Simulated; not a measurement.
# Co7O6N, a composed functional: a self-consistent calculation at fixed positions

Program: an electronic-structure code (development build), plane waves with its own PAW datasets. The cell is a crystal's, with a point defect. It was generated, and needn't be a real material.

## Input

Lengths are in Å, energies in eV and positions fractional. Keys for the starting density, mixing and convergence are left out.

```yaml
crystal:
  lattice:
    - [2.160535, 3.708019, -0.033471]
    - [-2.21747, 3.74089, 0.016559]
    - [-0.070726, -2.500477, 7.814435]
  atoms:
    - { symbol: Co, position: [0.089378, 0.094941, 0.766554] }
    - { symbol: Co, position: [0.593404, 0.084116, 0.764713] }
    - { symbol: Co, position: [0.095084, 0.583562, 0.778797] }
    - { symbol: Co, position: [0.412742, 0.905552, 0.236516] }
    - { symbol: Co, position: [0.903727, 0.903856, 0.223812] }
    - { symbol: Co, position: [0.923308, 0.399476, 0.235881] }
    - { symbol: O, position: [0.161412, 0.173776, 0.495528] }
    - { symbol: O, position: [0.832103, 0.843451, 0.504891] }
    - { symbol: Co, position: [0.004142, 0.990786, 0.997173] }
    - { symbol: O, position: [0.44594, 0.457896, 0.353708] }
    - { symbol: O, position: [0.546786, 0.554597, 0.646414] }
    - { symbol: O, position: [0.3401, 0.344765, 0.041937] }
    - { symbol: O, position: [0.652946, 0.649546, 0.952068] }
    - { symbol: "N", position: [0.551267, 0.692465, 0.522721] }
kpoints:
  mp_grid: { grid: [5, 5, 3], shift: [0.0, 0.0, 0.0] }
magnetization:
  spin_polarized: false
scf:
  occupations: { method: fermi_dirac }
  lower_state_search: "off"
hamiltonian:
  pseudopotentials: { kind: paw }
  xc: { exchange: { slater: 0.25, b88: 0.75 }, correlation: lyp }
basis:
  ecutwfc: 420
```

## Result

- Free energy: -39498.7244 eV per cell, -2821.3375 eV per atom (its zero depends on the PAW datasets)
- Energy extrapolated to zero smearing: -39498.2313 eV per cell
- Valence electrons: 160
- k-points at the start of the run: 38
- Spin: not polarised

Electrons near each atom are the smooth valence density's integral over a sphere (radii in Å: Co 1.39, O 0.95, N 1.02). The spheres may overlap, only waves up to 11 Å⁻¹ are summed, and the values aren't ionic charges.

| Atom | Electrons |
|---|---|
| Co 1 | 17.31 |
| Co 2 | 17.35 |
| Co 3 | 17.31 |
| Co 4 | 17.27 |
| Co 5 | 17.29 |
| Co 6 | 17.16 |
| O 7 | 5.40 |
| O 8 | 5.44 |
| Co 9 | 17.36 |
| O 10 | 5.53 |
| O 11 | 5.86 |
| O 12 | 5.39 |
| O 13 | 5.39 |
| N 14 | 5.22 |

Long-wave Fourier components of the smooth valence density, as its integral over the cell times exp(-iG·r), in electrons:

| h k l | d, Å | Re | Im |
|---|---|---|---|
| 0 0 1 | 7.807 | 15.7 | 1.07 |
| 0 0 2 | 3.904 | -48.1 | 0.90 |
| 0 1 0 | 3.760 | 25.8 | 3.65 |
| 1 0 0 | 3.689 | 24.1 | 0.05 |
| 1 1 -1 | 3.681 | 25.6 | 4.98 |
| 0 1 -1 | 3.595 | 2.34 | -1.45 |
| 1 0 -1 | 3.593 | 7.38 | -1.06 |
| 1 1 0 | 3.544 | 0.18 | -2.90 |
| 0 1 1 | 3.213 | 20.9 | -1.23 |
| 1 1 -2 | 3.149 | 21.1 | -0.59 |
| 1 0 1 | 3.126 | 24.0 | -2.13 |
| 1 0 -2 | 2.959 | -11.9 | -0.79 |
| 0 1 -2 | 2.926 | -9.27 | 6.26 |
| 1 1 1 | 2.908 | -7.26 | 5.59 |

This state isn't known to be the ground state.
